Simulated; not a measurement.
# Ni2Te2, PBE: a self-consistent calculation at fixed positions

Program: an electronic-structure code (development build), plane waves with its own PAW datasets. The cell is a known structure type with other elements put in, at an estimated volume, with no exact symmetry. It was generated, and needn't be a real material.

## Input

Lengths are in Å, energies in eV and positions fractional. Keys for the starting density, mixing and convergence are left out.

```yaml
crystal:
  lattice:
    - [2.058506, 3.542161, 0.039576]
    - [-2.030884, 3.526214, -0.010683]
    - [0.068003, 0.02257, 5.483835]
  atoms:
    - { symbol: Ni, position: [0.983513, 0.04461, 0.996799], spin: 1.7, spin_axis: [0.0, 0.0, 1.0] }
    - { symbol: Ni, position: [0.047336, 0.981531, 0.521126], spin: 1.7, spin_axis: [0.86603, 0.0, 0.5] }
    - { symbol: Te, position: [0.347023, 0.329071, 0.292589] }
    - { symbol: Te, position: [0.659748, 0.59813, 0.783653] }
kpoints:
  mp_grid: { grid: [5, 5, 4], shift: [0.5, 0.5, 0.5] }
magnetization:
  noncollinear: true
  spin_orbit: false
scf:
  occupations: { method: fermi_dirac, width: 0.0964 }
hamiltonian:
  pseudopotentials: { kind: paw }
  xc: pbe
basis:
  ecutwfc: 420
```

## Result

The moments were held by a constraint that the input above leaves out: spin_locking {"lock_directions": true}.

- Free energy: -25639.5479 eV per cell, -6409.8870 eV per atom (its zero depends on the PAW datasets)
- Energy extrapolated to zero smearing: -25639.5077 eV per cell
- Valence electrons: 68
- k-points at the start of the run: 50
- Spin: spinor wavefunctions, with every site's spin moment under 0.01 μB

Electrons near each atom are the smooth valence density's integral over a sphere (radii in Å: Ni 1.38, Te 1.40). The spheres may overlap, only waves up to 11 Å⁻¹ are summed, and the values aren't ionic charges.

| Atom | Electrons |
|---|---|
| Ni 1 | 17.68 |
| Ni 2 | 17.63 |
| Te 3 | 14.07 |
| Te 4 | 14.20 |

Long-wave Fourier components of the smooth valence density, as its integral over the cell times exp(-iG·r), in electrons:

| h k l | d, Å | Re | Im |
|---|---|---|---|
| 0 0 1 | 5.482 | -0.58 | 2.68 |
| 1 0 0 | 3.551 | 16.7 | -2.51 |
| 1 1 0 | 3.534 | 23.4 | -6.34 |
| 0 1 0 | 3.527 | 14.8 | -5.57 |
| 1 0 1 | 3.015 | -13.7 | 11.4 |
| 0 1 -1 | 2.990 | 12.5 | -1.01 |
| 1 1 1 | 2.981 | 18.6 | 1.50 |
| 1 1 -1 | 2.959 | -16.2 | -9.66 |
| 1 0 -1 | 2.946 | 15.4 | 6.72 |
| 0 1 1 | 2.943 | -13.9 | -3.13 |
| 0 0 2 | 2.741 | 10.3 | 5.08 |
| 1 0 2 | 2.197 | 27.8 | -8.25 |
| 0 1 -2 | 2.183 | 27.4 | 5.94 |
| 1 1 2 | 2.175 | 23.8 | -7.08 |
